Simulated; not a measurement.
# In4Bi4, r2SCAN with spin-orbit coupling: a self-consistent calculation at fixed positions

Program: an electronic-structure code (development build), plane waves with its own PAW datasets. The cell is strained, with displaced atoms. It was generated, and needn't be a real material.

## Input

Lengths are in Å, energies in eV and positions fractional. Keys for the starting density, mixing and convergence are left out.

```yaml
crystal:
  lattice:
    - [4.940932, -0.037712, -0.05412]
    - [-0.037712, 4.901219, 0.009544]
    - [-0.105636, 0.01863, 9.391057]
  atoms:
    - { symbol: In, position: [0.977575, 0.012504, 0.999703] }
    - { symbol: In, position: [0.034617, 0.983619, 0.486589] }
    - { symbol: In, position: [0.511242, 0.508677, 0.00784] }
    - { symbol: In, position: [0.512036, 0.519898, 0.498849] }
    - { symbol: Bi, position: [0.997272, 0.53333, 0.21019] }
    - { symbol: Bi, position: [0.022458, 0.577593, 0.678964] }
    - { symbol: Bi, position: [0.475535, 0.952195, 0.290966] }
    - { symbol: Bi, position: [0.530787, 0.997243, 0.787971] }
kpoints:
  mp_grid: { grid: [4, 4, 2], shift: [0.5, 0.5, 0.0] }
magnetization:
  noncollinear: true
  spin_orbit: true
scf:
  occupations: { method: fermi_dirac }
hamiltonian:
  pseudopotentials: { kind: paw_fr }
  xc: r2scan
basis:
  ecutwfc: 500
```

## Result

- Free energy: -71917.2048 eV per cell, -8989.6506 eV per atom (its zero depends on the PAW datasets)
- Energy extrapolated to zero smearing: -71917.1685 eV per cell
- Valence electrons: 112
- k-points at the start of the run: 16
- Spin: spinor wavefunctions, with every site's spin moment under 0.01 μB

Electrons near each atom are the smooth valence density's integral over a sphere (radii in Å: In 1.40, Bi 1.40). The spheres may overlap, only waves up to 11 Å⁻¹ are summed, and the values aren't ionic charges.

| Atom | Electrons |
|---|---|
| In 1 | 11.39 |
| In 2 | 11.50 |
| In 3 | 11.38 |
| In 4 | 11.45 |
| Bi 5 | 12.91 |
| Bi 6 | 12.98 |
| Bi 7 | 12.95 |
| Bi 8 | 12.89 |

Long-wave Fourier components of the smooth valence density, as its integral over the cell times exp(-iG·r), in electrons:

| h k l | d, Å | Re | Im |
|---|---|---|---|
| 0 0 1 | 9.389 | -2.78 | -2.54 |
| 1 0 0 | 4.940 | -0.06 | -0.25 |
| 0 1 0 | 4.901 | 1.08 | 13.4 |
| 0 0 2 | 4.695 | 3.48 | -2.54 |
| 1 0 -1 | 4.412 | 0.65 | 6.06 |
| 0 1 1 | 4.351 | 2.08 | -2.94 |
| 0 1 -1 | 4.338 | 0.81 | -6.67 |
| 1 0 1 | 4.332 | -3.76 | 3.96 |
| 1 -1 0 | 3.506 | -2.34 | -2.47 |
| 1 1 0 | 3.453 | -0.01 | 1.52 |
| 1 0 -2 | 3.441 | 2.48 | 18.7 |
| 0 1 2 | 3.396 | -0.14 | 15.8 |
| 0 1 -2 | 3.384 | -5.48 | -25.8 |
| 1 0 2 | 3.366 | 1.09 | -16.5 |

This state isn't known to be the ground state.
